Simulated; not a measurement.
# CdNa4P2, a composed functional: a self-consistent calculation at fixed positions

Program: an electronic-structure code (development build), plane waves with its own PAW datasets. The cell is strained, with displaced atoms. It was generated, and needn't be a real material.

## Input

Lengths are in Å, energies in eV and positions fractional. Keys for the starting density, mixing and convergence are left out.

```yaml
crystal:
  lattice:
    - [2.79125, 4.97172, -0.166798]
    - [-2.885253, 5.025993, -0.085475]
    - [-2.982676, 1.462813, 9.068368]
  atoms:
    - { symbol: Cd, position: [0.990645, 0.992401, 0.005953] }
    - { symbol: Na, position: [0.348695, 0.222358, 0.180323] }
    - { symbol: Na, position: [0.610024, 0.791001, 0.826517] }
    - { symbol: P, position: [0.107077, 0.799885, 0.258225] }
    - { symbol: P, position: [0.931386, 0.192665, 0.734548] }
    - { symbol: Na, position: [0.227422, 0.565075, 0.619699] }
    - { symbol: Na, position: [0.807341, 0.391407, 0.377678] }
kpoints:
  mp_grid: { grid: [4, 4, 2], shift: [0.5, 0.0, 0.5] }
magnetization:
  spin_polarized: false
scf:
  occupations: { method: fermi_dirac }
  lower_state_search: "off"
hamiltonian:
  pseudopotentials: { kind: paw }
  xc: { exchange: rpbe, correlation: vwn5 }
basis:
  ecutwfc: 420
```

## Result

- Free energy: -15873.0065 eV per cell, -2267.5724 eV per atom (its zero depends on the PAW datasets)
- Energy extrapolated to zero smearing: -15873.0055 eV per cell
- Valence electrons: 66
- k-points at the start of the run: 16
- Spin: not polarised

Electrons near each atom are the smooth valence density's integral over a sphere (radii in Å: Cd 1.40, Na 1.40, P 1.39). The spheres may overlap, only waves up to 11 Å⁻¹ are summed, and the values aren't ionic charges.

| Atom | Electrons |
|---|---|
| Cd 1 | 18.91 |
| Na 2 | 8.15 |
| Na 3 | 8.14 |
| P 4 | 4.41 |
| P 5 | 4.27 |
| Na 6 | 8.13 |
| Na 7 | 8.13 |

Long-wave Fourier components of the smooth valence density, as its integral over the cell times exp(-iG·r), in electrons:

| h k l | d, Å | Re | Im |
|---|---|---|---|
| 0 0 1 | 9.058 | 13.5 | -0.95 |
| 1 1 0 | 4.956 | 14.0 | 0.20 |
| 0 1 1 | 4.895 | 15.7 | 1.82 |
| 1 0 0 | 4.772 | 16.3 | -1.51 |
| 1 0 -1 | 4.678 | 12.4 | 3.43 |
| 0 1 0 | 4.673 | 9.37 | -1.04 |
| 1 1 1 | 4.611 | 8.53 | 0.43 |
| 0 0 2 | 4.529 | 0.89 | -1.15 |
| 1 1 -1 | 4.125 | 5.79 | 1.59 |
| 0 1 2 | 4.015 | 6.59 | 1.55 |
| 1 0 1 | 3.878 | 5.37 | -1.58 |
| 1 0 -2 | 3.730 | 38.1 | 3.56 |
| 0 1 -1 | 3.670 | 37.5 | 2.78 |
| 1 1 2 | 3.587 | 37.4 | 1.88 |

This state isn't known to be the ground state.
